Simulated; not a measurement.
# Ti2N2Br2, PBE0: a self-consistent calculation at fixed positions

Program: an electronic-structure code (development build), plane waves with its own PAW datasets. The cell is strained, with displaced atoms. It was generated, and needn't be a real material.

## Input

Lengths are in Å, energies in eV and positions fractional. Keys for the starting density, mixing and convergence are left out.

```yaml
crystal:
  lattice:
    - [3.765689, 0.074465, -0.023186]
    - [0.063505, 3.375064, -0.044889]
    - [-0.049195, -0.111681, 8.120064]
  atoms:
    - { symbol: Ti, position: [0.99997, 0.511149, 0.078415], spin: 1.0 }
    - { symbol: Ti, position: [0.491214, 0.006996, 0.915173], spin: 1.0 }
    - { symbol: "N", position: [0.983353, 0.983293, 0.94768], spin: 0.0 }
    - { symbol: "N", position: [0.506622, 0.50911, 0.050642], spin: 0.0 }
    - { symbol: Br, position: [0.985285, 0.0106, 0.334052], spin: 0.0 }
    - { symbol: Br, position: [0.481052, 0.501818, 0.665887], spin: 0.0 }
kpoints:
  mp_grid: { grid: [3, 3, 1], shift: [0, 0, 0] }
magnetization:
  spin_polarized: true
scf:
  occupations: { method: fermi_dirac }
hamiltonian:
  pseudopotentials: { kind: paw }
  xc: pbe0
basis:
  ecutwfc: 420
```

## Result

The hybrid ran on the mesh above. Its free energy and density were then corrected to a 5×5×3 mesh, by adding the change that a PBE run showed between the two meshes.

- Free energy: -11344.6115 eV per cell, -1890.7686 eV per atom (its zero depends on the PAW datasets)
- Valence electrons: 48
- k-points at the start of the run: 5
- Spin: collinear, with every site's spin moment under 0.01 μB

Electrons near each atom are the smooth valence density's integral over a sphere (radii in Å: Ti 1.40, N 1.02, Br 1.40). The spheres may overlap, only waves up to 11 Å⁻¹ are summed, and the values aren't ionic charges.

| Atom | Electrons |
|---|---|
| Ti 1 | 11.87 |
| Ti 2 | 11.81 |
| N 3 | 5.18 |
| N 4 | 5.16 |
| Br 5 | 6.10 |
| Br 6 | 6.12 |

Long-wave Fourier components of the smooth valence density, as the integral over the cell of the density times exp(-iG·r), in electrons:

| h k l | d, Å | Re | Im |
|---|---|---|---|
| 0 0 1 | 8.117 | 21.8 | 0.41 |
| 0 0 2 | 4.059 | 11.3 | 0.45 |
| 1 0 0 | 3.763 | 0.01 | 0.04 |
| 1 0 -1 | 3.429 | -0.66 | 11.5 |
| 1 0 1 | 3.400 | 0.91 | -11.0 |
| 0 1 0 | 3.372 | -0.01 | 0.65 |
| 0 1 -1 | 3.144 | -0.30 | -3.27 |
| 0 1 1 | 3.085 | -0.02 | 4.94 |
| 1 0 -2 | 2.776 | 0.65 | 3.67 |
| 1 0 2 | 2.744 | 0.19 | -3.25 |
| 0 0 3 | 2.706 | 8.85 | 0.09 |
| 0 1 -2 | 2.628 | -1.14 | -17.8 |
| 1 1 0 | 2.561 | -2.47 | 0.97 |
| 0 1 2 | 2.560 | 0.17 | 18.3 |

This state isn't known to be the ground state. A hybrid can settle in a wrong state on a partly filled d or f shell, so these values are doubtful.
